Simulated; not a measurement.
# Y2Cs2Cd2Se6, revPBE: a self-consistent calculation at fixed positions

Program: an electronic-structure code (development build), plane waves with its own PAW datasets. The cell is a known structure type with other elements put in, at an estimated volume, with no exact symmetry. It was generated, and needn't be a real material.

## Input

Lengths are in Å, energies in eV and positions fractional. Keys for the starting density, mixing and convergence are left out.

```yaml
crystal:
  lattice:
    - [4.36590664, -0.03951651, 0.04562782]
    - [2.25606946, -8.1270912, 0.06219226]
    - [-0.11896351, 0.05548911, -11.19754823]
  atoms:
    - { symbol: "Y", position: [0.019745, 0.95379, 0.014982] }
    - { symbol: "Y", position: [0.989302, 0.017127, 0.473898] }
    - { symbol: Cs, position: [0.760633, 0.515539, 0.718011] }
    - { symbol: Cs, position: [0.292394, 0.456204, 0.250453] }
    - { symbol: Cd, position: [0.450425, 0.117816, 0.722874] }
    - { symbol: Cd, position: [0.56116, 0.889771, 0.270654] }
    - { symbol: Se, position: [0.476305, 0.244866, 0.948786] }
    - { symbol: Se, position: [0.613494, 0.734639, 0.454328] }
    - { symbol: Se, position: [0.608728, 0.759537, 0.054576] }
    - { symbol: Se, position: [0.429631, 0.217572, 0.548599] }
    - { symbol: Se, position: [0.117255, 0.875726, 0.727683] }
    - { symbol: Se, position: [0.860438, 0.106809, 0.23588] }
kpoints:
  mp_grid: { grid: [4, 3, 2], shift: [0.5, 0.0, 0.0] }
magnetization:
  spin_polarized: false
scf:
  occupations: { method: fermi_dirac }
  lower_state_search: "off"
hamiltonian:
  pseudopotentials: { kind: paw }
  xc: revpbe
basis:
  ecutwfc: 420
```

## Result

- Free energy: -68436.4035 eV per cell, -5703.0336 eV per atom (its zero depends on the PAW datasets)
- Energy extrapolated to zero smearing: -68436.4033 eV per cell
- Valence electrons: 176
- k-points at the start of the run: 12
- Spin: not polarised

Electrons near each atom are the smooth valence density's integral over a sphere (radii in Å: Y 1.40, Cs 1.40, Cd 1.40, Se 1.40). The spheres may overlap, only waves up to 11 Å⁻¹ are summed, and the values aren't ionic charges.

| Atom | Electrons |
|---|---|
| Y 1 | 8.77 |
| Y 2 | 8.79 |
| Cs 3 | 6.71 |
| Cs 4 | 6.70 |
| Cd 5 | 19.02 |
| Cd 6 | 18.90 |
| Se 7 | 14.94 |
| Se 8 | 15.05 |
| Se 9 | 15.14 |
| Se 10 | 15.50 |
| Se 11 | 14.97 |
| Se 12 | 15.16 |

Long-wave Fourier components of the smooth valence density, as its integral over the cell times exp(-iG·r), in electrons:

| h k l | d, Å | Re | Im |
|---|---|---|---|
| 0 0 1 | 11.195 | -8.40 | -2.92 |
| 0 1 0 | 8.106 | 57.9 | 1.21 |
| 0 1 -1 | 6.596 | -23.4 | 3.97 |
| 0 1 1 | 6.536 | 16.2 | -1.83 |
| 0 0 2 | 5.598 | -10.8 | -9.91 |
| 0 1 -2 | 4.627 | -14.5 | 6.48 |
| 0 1 2 | 4.586 | -19.6 | -3.05 |
| 1 1 0 | 4.234 | -17.4 | 9.08 |
| 1 0 0 | 4.196 | -43.7 | 11.4 |
| 0 2 0 | 4.053 | -21.5 | -2.79 |
| 1 1 -1 | 3.990 | 20.9 | 4.71 |
| 1 0 -1 | 3.952 | -24.3 | 3.59 |
| 1 1 1 | 3.930 | -5.22 | 5.68 |
| 1 0 1 | 3.906 | 29.6 | 2.31 |

This state isn't known to be the ground state.
